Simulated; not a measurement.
# Si4Ce2Mn2, PBE: a self-consistent calculation at fixed positions

Program: an electronic-structure code (development build), plane waves with its own PAW datasets. The cell is strained, with displaced atoms. It was generated, and needn't be a real material.

## Input

Lengths are in Å, energies in eV and positions fractional. Keys for the starting density, mixing and convergence are left out.

```yaml
crystal:
  lattice:
    - [4.094904, -0.03968, 0.078557]
    - [2.132012, -8.583151, 0.424842]
    - [-0.077089, 0.177546, -4.118149]
  atoms:
    - { symbol: Si, position: [0.471582, 0.064309, 0.755934] }
    - { symbol: Si, position: [0.534928, 0.930029, 0.249167] }
    - { symbol: Ce, position: [0.098585, 0.80054, 0.746412] }
    - { symbol: Ce, position: [0.90292, 0.204793, 0.248674] }
    - { symbol: Si, position: [0.328292, 0.348798, 0.747245] }
    - { symbol: Si, position: [0.674544, 0.646064, 0.248877] }
    - { symbol: Mn, position: [0.752179, 0.494685, 0.751062] }
    - { symbol: Mn, position: [0.250368, 0.499488, 0.248951] }
kpoints:
  mp_grid: { grid: [5, 2, 5], shift: [0.0, 0.0, 0.5] }
magnetization:
  spin_polarized: false
scf:
  occupations: { method: fermi_dirac }
  lower_state_search: "off"
hamiltonian:
  pseudopotentials: { kind: paw }
  xc: pbe
basis:
  ecutwfc: 420
```

## Result

- Free energy: -23496.2702 eV per cell, -2937.0338 eV per atom (its zero depends on the PAW datasets)
- Energy extrapolated to zero smearing: -23496.0235 eV per cell
- Valence electrons: 70
- k-points at the start of the run: 26
- Spin: not polarised

Electrons near each atom are the smooth valence density's integral over a sphere (radii in Å: Si 1.40, Ce 1.40, Mn 1.40). The spheres may overlap, only waves up to 11 Å⁻¹ are summed, and the values aren't ionic charges.

| Atom | Electrons |
|---|---|
| Si 1 | 3.62 |
| Si 2 | 3.62 |
| Ce 3 | 9.36 |
| Ce 4 | 9.36 |
| Si 5 | 3.70 |
| Si 6 | 3.68 |
| Mn 7 | 14.70 |
| Mn 8 | 14.70 |

Long-wave Fourier components of the smooth valence density, as its integral over the cell times exp(-iG·r), in electrons:

| h k l | d, Å | Re | Im |
|---|---|---|---|
| 0 1 0 | 8.538 | -20.1 | -0.58 |
| 0 2 0 | 4.269 | 14.5 | 1.38 |
| 0 0 1 | 4.104 | 0.14 | 0.00 |
| 1 1 0 | 3.995 | 5.39 | -0.23 |
| 1 0 0 | 3.964 | 5.48 | 0.04 |
| 0 1 -1 | 3.832 | 7.30 | -0.48 |
| 0 1 1 | 3.579 | -7.09 | 0.10 |
| 1 2 0 | 3.350 | -3.76 | 0.16 |
| 1 -1 0 | 3.296 | -3.20 | -0.01 |
| 0 2 -1 | 3.097 | 6.83 | -0.30 |
| 1 1 -1 | 2.947 | -13.0 | -0.41 |
| 1 0 -1 | 2.873 | 13.3 | -0.02 |
| 0 3 0 | 2.846 | -24.1 | -0.65 |
| 0 2 1 | 2.837 | -5.38 | 0.02 |

This state isn't known to be the ground state.
